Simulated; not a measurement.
# Si4O8, a composed functional: a self-consistent calculation at fixed positions

Program: an electronic-structure code (development build), plane waves with its own PAW datasets. The cell matches entry 9015087 of the Crystallography Open Database, at 1.022 times its volume per atom.

## Input

Lengths are in Å, energies in eV and positions fractional. Keys for the starting density, mixing and convergence are left out.

```yaml
crystal:
  lattice:
    - [4.98612403, 0.0, 0.0]
    - [0.0, 4.98612403, 0.0]
    - [0.0, 0.0, 6.97630278]
  atoms:
    - { symbol: Si, position: [0.3027, 0.3027, 0.0] }
    - { symbol: Si, position: [0.1973, 0.8027, 0.25] }
    - { symbol: Si, position: [0.6973, 0.6973, 0.5] }
    - { symbol: Si, position: [0.8027, 0.1973, 0.75] }
    - { symbol: O, position: [0.2388, 0.1086, 0.1817] }
    - { symbol: O, position: [0.3914, 0.7388, 0.4317] }
    - { symbol: O, position: [0.7612, 0.8914, 0.6817] }
    - { symbol: O, position: [0.6086, 0.2612, 0.9317] }
    - { symbol: O, position: [0.7388, 0.3914, 0.5683] }
    - { symbol: O, position: [0.8914, 0.7612, 0.3183] }
    - { symbol: O, position: [0.2612, 0.6086, 0.0683] }
    - { symbol: O, position: [0.1086, 0.2388, 0.8183] }
kpoints:
  mp_grid: { grid: [4, 4, 3], shift: [0.0, 0.0, 0.5] }
magnetization:
  spin_polarized: false
scf:
  occupations: { method: gaussian, width: 0.0295 }
  lower_state_search: "off"
hamiltonian:
  pseudopotentials: { kind: paw }
  xc: { exchange: { slater: 0.76, rpw86: 0.24 }, correlation: lyp }
basis:
  ecutwfc: 420
```

## Result

- Free energy: -6880.7020 eV per cell, -573.3918 eV per atom (its zero depends on the PAW datasets)
- Energy extrapolated to zero smearing: -6880.7020 eV per cell
- Valence electrons: 64
- k-points at the start of the run: 12
- Spin: not polarised

Electrons near each atom are the smooth valence density's integral over a sphere (radii in Å: Si 1.40, O 0.95). The spheres may overlap, only waves up to 11 Å⁻¹ are summed, and the values aren't ionic charges.

| Atom | Electrons |
|---|---|
| Si 1 | 7.29 |
| Si 2 | 7.29 |
| Si 3 | 7.29 |
| Si 4 | 7.29 |
| O 5 | 5.94 |
| O 6 | 5.94 |
| O 7 | 5.94 |
| O 8 | 5.94 |
| O 9 | 5.94 |
| O 10 | 5.94 |
| O 11 | 5.94 |
| O 12 | 5.94 |

Long-wave Fourier components of the smooth valence density, as its integral over the cell times exp(-iG·r), in electrons:

| h k l | d, Å | Re | Im |
|---|---|---|---|
| 0 1 1 | 4.056 | 13.6 | -13.6 |
| 0 1 -1 | 4.056 | -13.6 | -13.6 |
| 1 0 1 | 4.056 | -13.6 | -13.6 |
| 1 0 -1 | 4.056 | 13.6 | -13.6 |
| 1 1 0 | 3.526 | 2.64 | 0.00 |
| 1 -1 0 | 3.526 | 2.64 | 0.00 |
| 1 1 1 | 3.147 | 0.00 | 7.17 |
| 1 1 -1 | 3.147 | 0.00 | 7.17 |
| 1 -1 1 | 3.147 | -7.17 | 0.00 |
| 1 -1 -1 | 3.147 | 7.17 | 0.00 |
| 0 1 2 | 2.858 | -10.7 | 0.00 |
| 0 1 -2 | 2.858 | -10.7 | 0.00 |
| 1 0 2 | 2.858 | -10.7 | 0.00 |
| 1 0 -2 | 2.858 | -10.7 | 0.00 |

This state isn't known to be the ground state.
